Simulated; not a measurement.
# Ba2NdNbO5F, PBE: a self-consistent calculation at fixed positions

Program: an electronic-structure code (development build), plane waves with its own PAW datasets. The cell is a crystal's, with a point defect. It was generated, and needn't be a real material.

## Input

Lengths are in Å, energies in eV and positions fractional. Keys for the starting density, mixing and convergence are left out.

```yaml
crystal:
  lattice:
    - [1.766835, 3.008512, 4.826769]
    - [1.745116, -3.029502, 4.847415]
    - [3.419708, 0.029273, -4.804276]
  atoms:
    - { symbol: Ba, position: [0.238243, 0.262706, 0.753538] }
    - { symbol: Ba, position: [0.743232, 0.734107, 0.231041] }
    - { symbol: Nd, position: [0.00712, 0.013152, 0.998844] }
    - { symbol: Nb, position: [0.515867, 0.49366, 0.503612] }
    - { symbol: O, position: [0.283708, 0.286776, 0.37073] }
    - { symbol: O, position: [0.725795, 0.721247, 0.664898] }
    - { symbol: O, position: [0.265261, 0.765282, 0.729824] }
    - { symbol: F, position: [0.238842, 0.738198, 0.268041] }
    - { symbol: O, position: [0.706109, 0.233604, 0.254012] }
    - { symbol: O, position: [0.765373, 0.259703, 0.728866] }
kpoints:
  mp_grid: { grid: [4, 4, 4], shift: [0.0, 0.0, 0.5] }
magnetization:
  spin_polarized: false
scf:
  occupations: { method: fermi_dirac }
  lower_state_search: "off"
hamiltonian:
  pseudopotentials: { kind: paw }
  xc: pbe
basis:
  ecutwfc: 420
```

## Result

- Free energy: -27439.4118 eV per cell, -2743.9412 eV per atom (its zero depends on the PAW datasets)
- Energy extrapolated to zero smearing: -27439.0684 eV per cell
- Valence electrons: 84
- k-points at the start of the run: 32
- Spin: not polarised

Electrons near each atom are the smooth valence density's integral over a sphere (radii in Å: Ba 1.40, Nd 1.40, Nb 1.40, O 0.95, F 0.96). The spheres may overlap, only waves up to 11 Å⁻¹ are summed, and the values aren't ionic charges.

| Atom | Electrons |
|---|---|
| Ba 1 | 7.42 |
| Ba 2 | 7.39 |
| Nd 3 | 11.84 |
| Nb 4 | 12.58 |
| O 5 | 5.75 |
| O 6 | 5.75 |
| O 7 | 5.72 |
| F 8 | 6.78 |
| O 9 | 5.76 |
| O 10 | 5.75 |

Long-wave Fourier components of the smooth valence density, as its integral over the cell times exp(-iG·r), in electrons:

| h k l | d, Å | Re | Im |
|---|---|---|---|
| 1 0 0 | 4.921 | -2.37 | -0.49 |
| 0 1 0 | 4.912 | -2.67 | -0.36 |
| 0 0 1 | 4.854 | -7.61 | 0.23 |
| 1 1 -1 | 4.826 | -3.90 | -0.16 |
| 0 1 -1 | 4.239 | 15.9 | 0.36 |
| 1 1 0 | 4.236 | 18.8 | -0.93 |
| 1 0 -1 | 4.198 | 17.5 | -0.95 |
| 1 -1 0 | 3.019 | 10.3 | -1.03 |
| 1 0 1 | 3.005 | 13.0 | 1.87 |
| 1 2 -1 | 2.988 | 9.61 | -1.34 |
| 0 1 1 | 2.986 | 14.9 | 0.41 |
| 2 1 -1 | 2.977 | 12.5 | -2.80 |
| 1 1 -2 | 2.948 | 7.76 | -0.29 |
| 1 -1 1 | 2.574 | -4.19 | 2.56 |

This state isn't known to be the ground state.
